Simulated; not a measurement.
# Ge2Te2Hf2, a composed functional: a self-consistent calculation at fixed positions

Program: an electronic-structure code (development build), plane waves with its own PAW datasets. The cell is a known structure type with other elements put in, at an estimated volume. It was generated, and needn't be a real material.

## Input

Lengths are in Å, energies in eV and positions fractional. Keys for the starting density, mixing and convergence are left out.

```yaml
crystal:
  lattice:
    - [3.90656, 0.0, 0.0]
    - [0.0, 3.90656, 0.0]
    - [0.0, 0.0, 8.689217]
  atoms:
    - { symbol: Ge, position: [0.0, 0.0, 0.0] }
    - { symbol: Ge, position: [0.5, 0.5, 0.0] }
    - { symbol: Te, position: [0.0, 0.5, 0.628] }
    - { symbol: Te, position: [0.5, 0.0, 0.372] }
    - { symbol: Hf, position: [0.0, 0.5, 0.249] }
    - { symbol: Hf, position: [0.5, 0.0, 0.751] }
kpoints:
  mp_grid: { grid: [5, 5, 2], shift: [0.0, 0.0, 0.5] }
magnetization:
  spin_polarized: false
scf:
  occupations: { method: cold, width: 0.2104 }
  lower_state_search: "off"
hamiltonian:
  pseudopotentials: { kind: paw }
  xc: { exchange: { slater: 0.67, pbe: 0.33 }, correlation: pbe }
basis:
  ecutwfc: 420
```

## Result

- Free energy: -53119.3316 eV per cell, -8853.2219 eV per atom (its zero depends on the PAW datasets)
- Energy extrapolated to zero smearing: -53119.3296 eV per cell
- Valence electrons: 112
- k-points at the start of the run: 6
- Spin: not polarised

Electrons near each atom are the smooth valence density's integral over a sphere (radii in Å: Ge 1.40, Te 1.40, Hf 1.40). The spheres may overlap, only waves up to 11 Å⁻¹ are summed, and the values aren't ionic charges.

| Atom | Electrons |
|---|---|
| Ge 1 | 12.94 |
| Ge 2 | 12.94 |
| Te 3 | 14.21 |
| Te 4 | 14.21 |
| Hf 5 | 23.91 |
| Hf 6 | 23.91 |

Long-wave Fourier components of the smooth valence density, as its integral over the cell times exp(-iG·r), in electrons:

| h k l | d, Å | Re | Im |
|---|---|---|---|
| 0 0 1 | 8.689 | 6.28 | 0.00 |
| 0 0 2 | 4.345 | -19.8 | 0.00 |
| 0 1 1 | 3.563 | 0.00 | 22.9 |
| 0 1 -1 | 3.563 | 0.00 | -22.9 |
| 1 0 1 | 3.563 | 0.00 | -22.9 |
| 1 0 -1 | 3.563 | 0.00 | 22.9 |
| 0 1 2 | 2.905 | 0.00 | 18.7 |
| 0 1 -2 | 2.905 | 0.00 | -18.7 |
| 1 0 2 | 2.905 | 0.00 | -18.7 |
| 1 0 -2 | 2.905 | 0.00 | 18.7 |
| 0 0 3 | 2.896 | 31.6 | 0.00 |
| 1 1 0 | 2.762 | -31.7 | 0.00 |
| 1 -1 0 | 2.762 | -31.7 | 0.00 |
| 1 1 1 | 2.632 | 29.1 | 0.00 |

This state isn't known to be the ground state.
